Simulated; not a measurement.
# YRu2Si2, a composed functional: a self-consistent calculation at fixed positions

Program: an electronic-structure code (development build), plane waves with its own PAW datasets. The cell is a known structure type with other elements put in, at an estimated volume. It was generated, and needn't be a real material.

## Input

Lengths are in Å, energies in eV and positions fractional. Keys for the starting density, mixing and convergence are left out.

```yaml
crystal:
  lattice:
    - [0.0, 4.155601, 0.0]
    - [4.155601, 0.0, 0.0]
    - [2.077801, 2.077801, -4.86907]
  atoms:
    - { symbol: "Y", position: [0.0, 0.0, 0.0] }
    - { symbol: Ru, position: [0.75, 0.25, 0.5] }
    - { symbol: Ru, position: [0.25, 0.75, 0.5] }
    - { symbol: Si, position: [0.375, 0.375, 0.25] }
    - { symbol: Si, position: [0.625, 0.625, 0.75] }
kpoints:
  mp_grid: { grid: [5, 5, 4], shift: [0.5, 0.5, 0.5] }
magnetization:
  spin_polarized: false
scf:
  occupations: { method: cold, width: 0.0657 }
  lower_state_search: "off"
hamiltonian:
  pseudopotentials: { kind: paw }
  xc: { exchange: { slater: 0.28, rpw86: 0.72 }, correlation: vwn5 }
basis:
  ecutwfc: 420
```

## Result

- Free energy: -17000.4667 eV per cell, -3400.0933 eV per atom (its zero depends on the PAW datasets)
- Energy extrapolated to zero smearing: -17000.4682 eV per cell
- Valence electrons: 51
- k-points at the start of the run: 30
- Spin: not polarised

Electrons near each atom are the smooth valence density's integral over a sphere (radii in Å: Y 1.40, Ru 1.40, Si 1.40). The spheres may overlap, only waves up to 11 Å⁻¹ are summed, and the values aren't ionic charges.

| Atom | Electrons |
|---|---|
| Y 1 | 8.86 |
| Ru 2 | 15.44 |
| Ru 3 | 15.44 |
| Si 4 | 3.96 |
| Si 5 | 3.96 |

Long-wave Fourier components of the smooth valence density, as its integral over the cell times exp(-iG·r), in electrons:

| h k l | d, Å | Re | Im |
|---|---|---|---|
| 0 0 1 | 4.869 | -18.4 | 0.00 |
| 0 1 1 | 3.822 | 4.01 | 0.00 |
| 1 0 0 | 3.822 | 4.01 | 0.00 |
| 1 0 1 | 3.822 | 4.01 | 0.00 |
| 0 1 0 | 3.822 | 4.01 | 0.00 |
| 1 1 1 | 2.938 | -11.8 | 0.00 |
| 1 -1 0 | 2.938 | -11.8 | 0.00 |
| 0 1 2 | 2.558 | 5.20 | 0.00 |
| 1 0 2 | 2.558 | 5.20 | 0.00 |
| 0 1 -1 | 2.558 | 5.20 | 0.00 |
| 1 0 -1 | 2.558 | 5.20 | 0.00 |
| 1 1 2 | 2.516 | 20.3 | 0.00 |
| 1 -1 -1 | 2.516 | 20.3 | 0.00 |
| 1 1 0 | 2.516 | 20.3 | 0.00 |

This state isn't known to be the ground state.
